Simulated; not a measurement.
# S16B7Ba4, r2SCAN: a self-consistent calculation at fixed positions

Program: an electronic-structure code (development build), plane waves with its own PAW datasets. The cell is a crystal's, with a point defect. It was generated, and needn't be a real material.

## Input

Lengths are in Å, energies in eV and positions fractional. Keys for the starting density, mixing and convergence are left out.

```yaml
crystal:
  lattice:
    - [6.634355, -0.151182, -0.006264]
    - [-0.979921, -7.817625, -5.685174]
    - [-1.337024, 7.806815, -5.596174]
  atoms:
    - { symbol: S, position: [0.701617, 0.404388, 0.366764] }
    - { symbol: S, position: [0.157202, 0.889411, 0.873383] }
    - { symbol: S, position: [0.403494, 0.113124, 0.129763] }
    - { symbol: S, position: [0.945441, 0.625516, 0.649296] }
    - { symbol: B, position: [0.040158, 0.19808, 0.444957] }
    - { symbol: B, position: [0.553766, 0.690071, 0.956957] }
    - { symbol: B, position: [0.807117, 0.179549, 0.923024] }
    - { symbol: B, position: [0.942505, 0.492232, 0.460108] }
    - { symbol: B, position: [0.441476, 0.994701, 0.955074] }
    - { symbol: B, position: [0.702608, 0.201805, 0.250316] }
    - { symbol: B, position: [0.199568, 0.696346, 0.744913] }
    - { symbol: S, position: [0.067056, 0.601157, 0.354101] }
    - { symbol: S, position: [0.506232, 0.101486, 0.854635] }
    - { symbol: S, position: [0.790833, 0.097321, 0.370864] }
    - { symbol: S, position: [0.29759, 0.568867, 0.858963] }
    - { symbol: Ba, position: [0.291928, 0.412671, 0.101853] }
    - { symbol: Ba, position: [0.797412, 0.948296, 0.600357] }
    - { symbol: Ba, position: [0.06786, 0.866565, 0.162491] }
    - { symbol: Ba, position: [0.564085, 0.372055, 0.666343] }
    - { symbol: S, position: [0.871983, 0.211769, 0.101857] }
    - { symbol: S, position: [0.415969, 0.726566, 0.625287] }
    - { symbol: S, position: [0.106677, 0.355569, 0.438304] }
    - { symbol: S, position: [0.658912, 0.870595, 0.945749] }
    - { symbol: S, position: [0.694426, 0.572215, 0.010733] }
    - { symbol: S, position: [0.205134, 0.086128, 0.500851] }
    - { symbol: S, position: [0.479162, 0.757899, 0.309271] }
    - { symbol: S, position: [0.963812, 0.257125, 0.829729] }
kpoints:
  mp_grid: { grid: [3, 2, 2], shift: [0.0, 0.5, 0.0] }
magnetization:
  spin_polarized: false
scf:
  occupations: { method: fermi_dirac, width: 0.039 }
  lower_state_search: "off"
hamiltonian:
  pseudopotentials: { kind: paw }
  xc: r2scan
basis:
  ecutwfc: 500
```

## Result

- Free energy: -39468.4861 eV per cell, -1461.7958 eV per atom (its zero depends on the PAW datasets)
- Energy extrapolated to zero smearing: -39468.4595 eV per cell
- Valence electrons: 157
- k-points at the start of the run: 6
- Spin: not polarised

Electrons near each atom are the smooth valence density's integral over a sphere (radii in Å: S 1.32, B 1.15, Ba 1.40). The spheres may overlap, only waves up to 11 Å⁻¹ are summed, and the values aren't ionic charges.

| Atom | Electrons |
|---|---|
| S 1 | 5.74 |
| S 2 | 5.53 |
| S 3 | 5.61 |
| S 4 | 5.74 |
| B 5 | 3.96 |
| B 6 | 3.33 |
| B 7 | 3.51 |
| B 8 | 3.77 |
| B 9 | 3.62 |
| B 10 | 3.09 |
| B 11 | 3.21 |
| S 12 | 5.26 |
| S 13 | 5.76 |
| S 14 | 5.82 |
| S 15 | 5.57 |
| Ba 16 | 7.33 |
| Ba 17 | 7.32 |
| Ba 18 | 7.32 |
| Ba 19 | 7.31 |
| S 20 | 5.81 |
| S 21 | 5.12 |
| S 22 | 6.10 |
| S 23 | 5.55 |
| S 24 | 5.62 |
| S 25 | 5.57 |
| S 26 | 5.06 |
| S 27 | 5.59 |

Long-wave Fourier components of the smooth valence density, as its integral over the cell times exp(-iG·r), in electrons:

| h k l | d, Å | Re | Im |
|---|---|---|---|
| 0 1 0 | 9.194 | 1.73 | -4.81 |
| 0 0 1 | 9.096 | 4.03 | 1.37 |
| 0 1 -1 | 7.806 | 14.7 | 2.86 |
| 1 0 0 | 6.495 | 2.29 | 2.23 |
| 1 0 -1 | 5.832 | -12.4 | 3.15 |
| 1 -1 0 | 5.680 | -8.44 | 9.07 |
| 0 1 1 | 5.641 | -1.42 | 2.64 |
| 1 1 -1 | 5.112 | 3.93 | -0.05 |
| 1 1 0 | 4.995 | 8.98 | 1.23 |
| 1 -1 1 | 4.881 | 1.06 | -0.99 |
| 1 0 1 | 4.868 | -13.1 | -10.3 |
| 1 -1 -1 | 4.757 | 1.57 | -1.20 |
| 0 2 -1 | 4.746 | -3.02 | -0.64 |
| 0 1 -2 | 4.705 | -0.09 | -4.20 |

This state isn't known to be the ground state.
